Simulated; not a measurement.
# Hg3Tl, PBE: a self-consistent calculation at fixed positions

Program: an electronic-structure code (development build), plane waves with its own PAW datasets. The cell matches entry 1523185 of the Crystallography Open Database, at 0.973 times its volume per atom.

## Input

Lengths are in Å, energies in eV and positions fractional. Keys for the starting density, mixing and convergence are left out.

```yaml
crystal:
  lattice:
    - [4.581478, 0.0, 0.0]
    - [0.0, 4.581478, 0.0]
    - [0.0, 0.0, 4.581478]
  atoms:
    - { symbol: Hg, position: [0.0, 0.5, 0.5] }
    - { symbol: Hg, position: [0.5, 0.0, 0.5] }
    - { symbol: Hg, position: [0.5, 0.5, 0.0] }
    - { symbol: Tl, position: [0.0, 0.0, 0.0] }
kpoints:
  mp_grid: { grid: [4, 4, 4], shift: [0.0, 0.0, 0.0] }
magnetization:
  spin_polarized: false
scf:
  occupations: { method: fermi_dirac }
  lower_state_search: "off"
hamiltonian:
  pseudopotentials: { kind: paw }
  xc: pbe
basis:
  ecutwfc: 420
```

## Result

- Free energy: -52884.2172 eV per cell, -13221.0543 eV per atom (its zero depends on the PAW datasets)
- Energy extrapolated to zero smearing: -52884.1849 eV per cell
- Valence electrons: 73
- k-points at the start of the run: 10
- Spin: not polarised

Electrons near each atom are the smooth valence density's integral over a sphere (radii in Å: Hg 1.40, Tl 1.40). The spheres may overlap, only waves up to 11 Å⁻¹ are summed, and the values aren't ionic charges.

| Atom | Electrons |
|---|---|
| Hg 1 | 18.55 |
| Hg 2 | 18.55 |
| Hg 3 | 18.55 |
| Tl 4 | 11.28 |

Long-wave Fourier components of the smooth valence density, as its integral over the cell times exp(-iG·r), in electrons:

| h k l | d, Å | Re | Im |
|---|---|---|---|
| 0 0 1 | 4.582 | -6.48 | 0.00 |
| 0 1 0 | 4.582 | -6.48 | 0.00 |
| 1 0 0 | 4.582 | -6.48 | 0.00 |
| 0 1 1 | 3.240 | -5.81 | 0.00 |
| 0 1 -1 | 3.240 | -5.81 | 0.00 |
| 1 0 1 | 3.240 | -5.81 | 0.00 |
| 1 0 -1 | 3.240 | -5.81 | 0.00 |
| 1 1 0 | 3.240 | -5.81 | 0.00 |
| 1 -1 0 | 3.240 | -5.81 | 0.00 |
| 1 1 1 | 2.645 | 39.3 | 0.00 |
| 1 1 -1 | 2.645 | 39.3 | 0.00 |
| 1 -1 1 | 2.645 | 39.3 | 0.00 |
| 1 -1 -1 | 2.645 | 39.3 | 0.00 |
| 0 0 2 | 2.291 | 33.1 | 0.00 |

This state isn't known to be the ground state.
